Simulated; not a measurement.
# GaYbCu2, PBE: a self-consistent calculation at fixed positions

Program: an electronic-structure code (development build), plane waves with its own PAW datasets. The cell is disordered. It was generated, and needn't be a real material.

## Input

Lengths are in Å, energies in eV and positions fractional. Keys for the starting density, mixing and convergence are left out.

```yaml
crystal:
  lattice:
    - [4.357805, 0.111671, -0.019714]
    - [0.352402, 5.031921, 0.523862]
    - [-0.021824, -1.402515, 3.388029]
  atoms:
    - { symbol: Ga, position: [0.768121, 0.573541, 0.506665] }
    - { symbol: Yb, position: [0.168513, 0.909895, 0.25229] }
    - { symbol: Cu, position: [0.631131, 0.075164, 0.817369] }
    - { symbol: Cu, position: [0.095474, 0.35323, 0.922701] }
kpoints:
  mp_grid: { grid: [4, 4, 5], shift: [0.0, 0.5, 0.5] }
magnetization:
  spin_polarized: false
scf:
  occupations: { method: fermi_dirac }
  lower_state_search: "off"
hamiltonian:
  pseudopotentials: { kind: paw }
  xc: pbe
basis:
  ecutwfc: 420
```

## Result

- Free energy: -30828.5618 eV per cell, -7707.1405 eV per atom (its zero depends on the PAW datasets)
- Energy extrapolated to zero smearing: -30828.4950 eV per cell
- Valence electrons: 75
- k-points at the start of the run: 40
- Spin: not polarised

Electrons near each atom are the smooth valence density's integral over a sphere (radii in Å: Ga 1.40, Yb 1.40, Cu 1.40). The spheres may overlap, only waves up to 11 Å⁻¹ are summed, and the values aren't ionic charges.

| Atom | Electrons |
|---|---|
| Ga 1 | 11.98 |
| Yb 2 | 22.06 |
| Cu 3 | 18.51 |
| Cu 4 | 18.62 |

Long-wave Fourier components of the smooth valence density, as its integral over the cell times exp(-iG·r), in electrons:

| h k l | d, Å | Re | Im |
|---|---|---|---|
| 0 1 0 | 4.841 | 12.0 | -5.51 |
| 1 0 0 | 4.340 | 13.2 | -3.59 |
| 0 0 1 | 3.515 | 10.0 | 3.99 |
| 1 1 0 | 3.391 | -8.56 | -6.50 |
| 0 1 -1 | 3.329 | -15.3 | -11.0 |
| 1 -1 0 | 3.092 | -12.3 | -5.54 |
| 1 0 1 | 2.741 | -14.3 | -21.9 |
| 1 0 -1 | 2.722 | 24.6 | -0.23 |
| 1 1 -1 | 2.717 | 8.38 | 32.2 |
| 1 -1 1 | 2.572 | -33.6 | 10.8 |
| 0 1 1 | 2.524 | 23.0 | -21.2 |
| 0 2 0 | 2.421 | 14.9 | 8.54 |
| 0 2 -1 | 2.326 | -21.0 | 12.9 |
| 1 1 1 | 2.234 | -22.7 | -12.7 |

This state isn't known to be the ground state.
